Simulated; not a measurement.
# Sn2PrNi2, r2SCAN: a self-consistent calculation at fixed positions

Program: an electronic-structure code (development build), plane waves with its own PAW datasets. The cell is strained, with displaced atoms. It was generated, and needn't be a real material.

## Input

Lengths are in Å, energies in eV and positions fractional. Keys for the starting density, mixing and convergence are left out.

```yaml
crystal:
  lattice:
    - [-0.077795, 4.407595, 0.001884]
    - [4.114679, -0.077795, 0.046754]
    - [1.964974, 2.162745, -5.120679]
  atoms:
    - { symbol: Sn, position: [0.366523, 0.389289, 0.266158] }
    - { symbol: Sn, position: [0.648864, 0.634107, 0.747209] }
    - { symbol: Pr, position: [0.032684, 0.072253, 0.939638] }
    - { symbol: Ni, position: [0.776707, 0.256932, 0.524691] }
    - { symbol: Ni, position: [0.210599, 0.745773, 0.511934] }
kpoints:
  mp_grid: { grid: [5, 5, 4], shift: [0.5, 0.0, 0.0] }
magnetization:
  spin_polarized: false
scf:
  occupations: { method: cold, width: 0.2079 }
  lower_state_search: standard
hamiltonian:
  pseudopotentials: { kind: paw }
  xc: r2scan
basis:
  ecutwfc: 500
```

## Result

- Free energy: -30716.3591 eV per cell, -6143.2718 eV per atom (its zero depends on the PAW datasets)
- Energy extrapolated to zero smearing: -30716.3383 eV per cell
- Valence electrons: 77
- k-points at the start of the run: 51
- Spin: not polarised

Electrons near each atom are the smooth valence density's integral over a sphere (radii in Å: Sn 1.40, Pr 1.40, Ni 1.38). The spheres may overlap, only waves up to 11 Å⁻¹ are summed, and the values aren't ionic charges.

| Atom | Electrons |
|---|---|
| Sn 1 | 12.63 |
| Sn 2 | 12.81 |
| Pr 3 | 10.44 |
| Ni 4 | 18.01 |
| Ni 5 | 18.04 |

Long-wave Fourier components of the smooth valence density, as its integral over the cell times exp(-iG·r), in electrons:

| h k l | d, Å | Re | Im |
|---|---|---|---|
| 0 0 1 | 5.144 | -24.9 | 7.33 |
| 1 0 0 | 4.052 | 1.24 | -0.74 |
| 1 0 1 | 4.048 | -14.7 | 3.30 |
| 0 1 0 | 3.847 | -8.46 | -2.27 |
| 0 1 1 | 3.790 | -3.01 | 0.62 |
| 1 -1 0 | 3.062 | -5.20 | 0.51 |
| 1 1 1 | 2.953 | -4.96 | -1.94 |
| 1 0 -1 | 2.708 | 11.7 | -3.39 |
| 1 0 2 | 2.704 | 21.8 | -0.33 |
| 0 1 -1 | 2.662 | 13.7 | -3.77 |
| 1 -1 1 | 2.649 | 29.4 | 0.96 |
| 1 -1 -1 | 2.614 | 26.7 | 3.34 |
| 0 1 2 | 2.606 | 12.5 | 0.25 |
| 1 1 0 | 2.579 | 26.6 | -1.71 |

This state isn't known to be the ground state.
